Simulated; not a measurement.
# O3PrFe, PBE: a self-consistent calculation at fixed positions

Program: an electronic-structure code (development build), plane waves with its own PAW datasets. The cell is a known structure type with other elements put in, at an estimated volume. It was generated, and needn't be a real material.

## Input

Lengths are in Å, energies in eV and positions fractional. Keys for the starting density, mixing and convergence are left out.

```yaml
crystal:
  lattice:
    - [3.831923, 0.0, 0.0]
    - [0.0, 3.831923, 0.0]
    - [0.0, 0.0, 3.831923]
  atoms:
    - { symbol: O, position: [0.5, 0.5, 0.0] }
    - { symbol: O, position: [0.0, 0.5, 0.5] }
    - { symbol: O, position: [0.5, 0.0, 0.5] }
    - { symbol: Pr, position: [0.0, 0.0, 0.0], spin: 2, spin_axis: [0.44721, 0.0, 0.89443] }
    - { symbol: Fe, position: [0.5, 0.5, 0.5], spin: 4, spin_axis: [0.44721, 0.0, -0.89443] }
kpoints:
  mp_grid: { grid: [5, 5, 5], shift: [0.5, 0.5, 0.5] }
magnetization:
  noncollinear: true
  spin_orbit: false
scf:
  occupations: { method: fermi_dirac }
hamiltonian:
  pseudopotentials: { kind: paw }
  xc: pbe
basis:
  ecutwfc: 420
```

## Result

- Free energy: -13121.4017 eV per cell, -2624.2803 eV per atom (its zero depends on the PAW datasets)
- Energy extrapolated to zero smearing: -13121.2857 eV per cell
- Valence electrons: 47
- k-points at the start of the run: 125 (the crystal's symmetry wasn't imposed)
- Spin: spinor wavefunctions
- Total spin moment of the cell: about (0.1, 0.0, -0.9) μB

Electrons near each atom are the smooth valence density's integral over a sphere (radii in Å: O 0.95, Pr 1.40, Fe 1.40). The spheres may overlap, only waves up to 11 Å⁻¹ are summed, and the values aren't ionic charges. The spin moments are the program's own, under a smooth weight round each atom that overlaps its neighbours', so an atom can show some of a neighbour's spin and they needn't add up to the total.

| Atom | Electrons | Spin moment (x, y, z), μB |
|---|---|---|
| O 1 | 5.71 | 0.05, 0.00, -0.35 |
| O 2 | 5.71 | 0.05, 0.00, -0.35 |
| O 3 | 5.71 | 0.05, 0.00, -0.35 |
| Pr 4 | 10.30 | -0.27, 0.00, 1.92 |
| Fe 5 | 16.90 | 0.36, 0.00, -2.57 |

Long-wave Fourier components of the smooth valence density, as the integral over the cell of the density times exp(-iG·r), in electrons:

| h k l | d, Å | Re | Im |
|---|---|---|---|
| 0 0 1 | 3.832 | -10.3 | 0.00 |
| 0 1 0 | 3.832 | -10.3 | 0.00 |
| 1 0 0 | 3.832 | -10.3 | 0.00 |
| 0 1 1 | 2.710 | 11.3 | 0.00 |
| 0 1 -1 | 2.710 | 11.3 | 0.00 |
| 1 0 1 | 2.710 | 11.3 | 0.00 |
| 1 0 -1 | 2.710 | 11.3 | 0.00 |
| 1 1 0 | 2.710 | 11.3 | 0.00 |
| 1 -1 0 | 2.710 | 11.3 | 0.00 |
| 1 1 1 | 2.212 | 4.41 | 0.00 |
| 1 1 -1 | 2.212 | 4.41 | 0.00 |
| 1 -1 1 | 2.212 | 4.41 | 0.00 |
| 1 -1 -1 | 2.212 | 4.40 | 0.00 |
| 0 0 2 | 1.916 | 18.6 | 0.00 |

This state isn't known to be the ground state. An open f shell has many self-consistent states, and a run often ends in a higher one.
